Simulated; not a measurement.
# H3, r2SCAN: a self-consistent calculation at fixed positions

Program: an electronic-structure code (development build), plane waves with its own PAW datasets. The cell is a known structure type with other elements put in, then strained and with its atoms displaced. It was generated, and needn't be a real material.

## Input

Lengths are in Å, energies in eV and positions fractional. Keys for the starting density, mixing and convergence are left out.

```yaml
crystal:
  lattice:
    - [2.572683, -0.04471, 0.021743]
    - [-1.325061, 2.373386, 0.022002]
    - [0.02892, 0.050487, 3.581759]
  atoms:
    - { symbol: H, position: [0.232032, 0.009935, 0.309841] }
    - { symbol: H, position: [0.977203, 0.217359, 0.67923] }
    - { symbol: H, position: [0.714061, 0.733784, 0.008089] }
kpoints:
  mp_grid: { grid: [8, 8, 5], shift: [0.0, 0.5, 0.0] }
magnetization:
  spin_polarized: false
scf:
  occupations: { method: fermi_dirac, width: 0.1097 }
  lower_state_search: "off"
hamiltonian:
  pseudopotentials: { kind: paw }
  xc: r2scan
basis:
  ecutwfc: 500
```

## Result

- Free energy: -43.2520 eV per cell, -14.4173 eV per atom (its zero depends on the PAW datasets)
- Energy extrapolated to zero smearing: -43.2384 eV per cell
- Valence electrons: 3
- k-points at the start of the run: 160
- Spin: not polarised

Electrons near each atom are the smooth valence density's integral over a sphere (radii in Å: H 0.66). The spheres may overlap, only waves up to 11 Å⁻¹ are summed, and the values aren't ionic charges.

| Atom | Electrons |
|---|---|
| H 1 | 0.43 |
| H 2 | 0.44 |
| H 3 | 0.44 |

Long-wave Fourier components of the smooth valence density, as its integral over the cell times exp(-iG·r), in electrons:

| h k l | d, Å | Re | Im |
|---|---|---|---|
| 0 0 1 | 3.580 | 0.13 | -0.04 |
| 0 1 0 | 2.349 | 0.54 | -0.01 |
| 1 -1 0 | 2.289 | 0.58 | 0.07 |
| 1 0 0 | 2.224 | 0.42 | 0.07 |
| 0 1 1 | 1.990 | 0.12 | 0.26 |
| 0 1 -1 | 1.939 | -0.39 | 0.61 |
| 1 -1 1 | 1.930 | -0.29 | -0.03 |
| 1 -1 -1 | 1.927 | 0.76 | 0.06 |
| 1 0 1 | 1.914 | -0.46 | 0.57 |
| 1 0 -1 | 1.865 | 0.10 | 0.17 |
| 0 0 2 | 1.790 | -0.09 | -0.05 |
| 0 1 2 | 1.444 | -0.22 | 0.31 |
| 1 0 2 | 1.414 | -0.01 | 0.12 |
| 1 -1 2 | 1.411 | 0.30 | 0.02 |

This state isn't known to be the ground state.
